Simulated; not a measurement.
# Cs3AlF6, a composed functional: a self-consistent calculation at fixed positions

Program: an electronic-structure code (development build), plane waves with its own PAW datasets. The cell matches entry 7713195 of the Crystallography Open Database, at 0.980 times its volume per atom.

## Input

Lengths are in Å, energies in eV and positions fractional. Keys for the starting density, mixing and convergence are left out.

```yaml
crystal:
  lattice:
    - [0.0, 4.62950318, 4.62950318]
    - [4.62950318, 0.0, 4.62950318]
    - [4.62950318, 4.62950318, 0.0]
  atoms:
    - { symbol: Cs, position: [0.75, 0.75, 0.75] }
    - { symbol: Cs, position: [0.25, 0.25, 0.25] }
    - { symbol: Cs, position: [0.0, 0.0, 0.0] }
    - { symbol: Al, position: [0.5, 0.5, 0.5] }
    - { symbol: F, position: [0.3067, 0.6933, 0.6933] }
    - { symbol: F, position: [0.6933, 0.3067, 0.6933] }
    - { symbol: F, position: [0.6933, 0.3067, 0.3067] }
    - { symbol: F, position: [0.3067, 0.6933, 0.3067] }
    - { symbol: F, position: [0.6933, 0.6933, 0.3067] }
    - { symbol: F, position: [0.3067, 0.3067, 0.6933] }
kpoints:
  mp_grid: { grid: [4, 4, 4], shift: [0.0, 0.0, 0.0] }
magnetization:
  spin_polarized: false
scf:
  occupations: { method: fermi_dirac, width: 0.0314 }
  lower_state_search: "off"
hamiltonian:
  pseudopotentials: { kind: paw }
  xc:
    exchange: { pbe: { weight: 1.0, kappa: 0.634, mu: 0.2537 } }
    correlation: pbe
basis:
  ecutwfc: 420
```

## Result

- Free energy: -22507.1200 eV per cell, -2250.7120 eV per atom (its zero depends on the PAW datasets)
- Energy extrapolated to zero smearing: -22507.1200 eV per cell
- Valence electrons: 72
- k-points at the start of the run: 8
- Spin: not polarised

Electrons near each atom are the smooth valence density's integral over a sphere (radii in Å: Cs 1.40, Al 1.40, F 0.96). The spheres may overlap, only waves up to 11 Å⁻¹ are summed, and the values aren't ionic charges.

| Atom | Electrons |
|---|---|
| Cs 1 | 6.68 |
| Cs 2 | 6.68 |
| Cs 3 | 6.73 |
| Al 4 | 5.06 |
| F 5 | 6.76 |
| F 6 | 6.76 |
| F 7 | 6.76 |
| F 8 | 6.76 |
| F 9 | 6.76 |
| F 10 | 6.76 |

Long-wave Fourier components of the smooth valence density, as its integral over the cell times exp(-iG·r), in electrons:

| h k l | d, Å | Re | Im |
|---|---|---|---|
| 0 0 1 | 5.346 | -9.33 | 0.00 |
| 0 1 0 | 5.346 | -9.33 | 0.00 |
| 1 0 0 | 5.346 | -9.33 | 0.00 |
| 1 1 1 | 5.346 | -9.33 | 0.00 |
| 0 1 1 | 4.630 | 12.0 | 0.00 |
| 1 0 1 | 4.630 | 12.0 | 0.00 |
| 1 1 0 | 4.630 | 12.0 | 0.00 |
| 0 1 -1 | 3.274 | 5.17 | 0.00 |
| 1 0 -1 | 3.274 | 5.17 | 0.00 |
| 1 1 2 | 3.274 | 5.17 | 0.00 |
| 1 -1 0 | 3.274 | 5.17 | 0.00 |
| 1 2 1 | 3.274 | 5.17 | 0.00 |
| 2 1 1 | 3.274 | 5.17 | 0.00 |
| 0 1 2 | 2.792 | 4.21 | 0.00 |

This state isn't known to be the ground state.
